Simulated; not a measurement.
# LiAl2O6V, r2SCAN: a self-consistent calculation at fixed positions

Program: an electronic-structure code (development build), plane waves with its own PAW datasets. The cell is a slab in vacuum. It was generated, and needn't be a real material.

## Input

Lengths are in Å, energies in eV and positions fractional. Keys for the starting density, mixing and convergence are left out.

```yaml
crystal:
  lattice:
    - [6.882188, 0.0, 0.0]
    - [-0.294991, 4.98564, 0.0]
    - [0.0, 0.0, 19.89281617]
  atoms:
    - { symbol: Li, position: [0.990535, 0.540619, 0.57051878] }
    - { symbol: Al, position: [0.992768, 0.054875, 0.49990435] }
    - { symbol: Al, position: [0.994501, 0.573432, 0.42728993] }
    - { symbol: O, position: [0.12716, 0.74632, 0.49326269] }
    - { symbol: O, position: [0.129072, 0.247792, 0.43315437] }
    - { symbol: O, position: [0.119296, 0.170737, 0.57157185] }
    - { symbol: O, position: [0.85127, 0.901612, 0.57271007] }
    - { symbol: O, position: [0.865682, 0.367134, 0.49385819] }
    - { symbol: O, position: [0.862235, 0.890485, 0.43625062] }
    - { symbol: V, position: [0.487012, 0.542351, 0.57004022], spin: 2.0 }
kpoints:
  mp_grid: { grid: [3, 4, 1], shift: [0.0, 0.5, 0.0] }
magnetization:
  spin_polarized: true
scf:
  occupations: { method: fermi_dirac }
hamiltonian:
  pseudopotentials: { kind: paw }
  xc: r2scan
efield:
  axis: 3
  dipole_correction: true
basis:
  ecutwfc: 500
```

## Result

- Free energy: -7606.9725 eV per cell, -760.6972 eV per atom (its zero depends on the PAW datasets)
- Energy extrapolated to zero smearing: -7606.8987 eV per cell
- Valence electrons: 58
- k-points at the start of the run: 6
- Spin: collinear
- Total spin moment of the cell: about 0.0 μB

Electrons near each atom are the smooth valence density's integral over a sphere (radii in Å: Li 1.40, Al 1.40, O 0.95, V 1.40). The spheres may overlap, only waves up to 11 Å⁻¹ are summed, and the values aren't ionic charges. The spin moments are the program's own, from other spheres that don't overlap.

| Atom | Electrons | Spin moment, μB |
|---|---|---|
| Li 1 | 3.27 | 0.00 |
| Al 2 | 5.03 | 0.01 |
| Al 3 | 3.26 | 0.01 |
| O 4 | 5.72 | -0.36 |
| O 5 | 5.56 | -0.61 |
| O 6 | 5.53 | -0.65 |
| O 7 | 5.45 | -0.75 |
| O 8 | 5.69 | -0.43 |
| O 9 | 5.66 | -0.45 |
| V 10 | 11.29 | 3.15 |

Long-wave Fourier components of the smooth valence density, as its integral over the cell times exp(-iG·r), in electrons:

| h k l | d, Å | Re | Im |
|---|---|---|---|
| 0 0 1 | 19.893 | -53.4 | 5.39 |
| 0 0 2 | 9.946 | 40.9 | -9.24 |
| 1 0 0 | 6.870 | 18.6 | 0.49 |
| 0 0 3 | 6.631 | -23.8 | 10.5 |
| 1 0 1 | 6.494 | -17.6 | -4.84 |
| 1 0 -1 | 6.494 | -17.6 | 3.88 |
| 1 0 2 | 5.653 | 14.8 | 8.24 |
| 1 0 -2 | 5.653 | 14.9 | -7.33 |
| 0 1 0 | 4.986 | -4.16 | 1.14 |
| 0 0 4 | 4.973 | 6.38 | -9.04 |
| 0 1 1 | 4.836 | 2.74 | -4.31 |
| 0 1 -1 | 4.836 | 5.32 | 2.02 |
| 1 0 3 | 4.771 | -11.0 | -10.1 |
| 1 0 -3 | 4.771 | -11.3 | 9.25 |

This state isn't known to be the ground state.
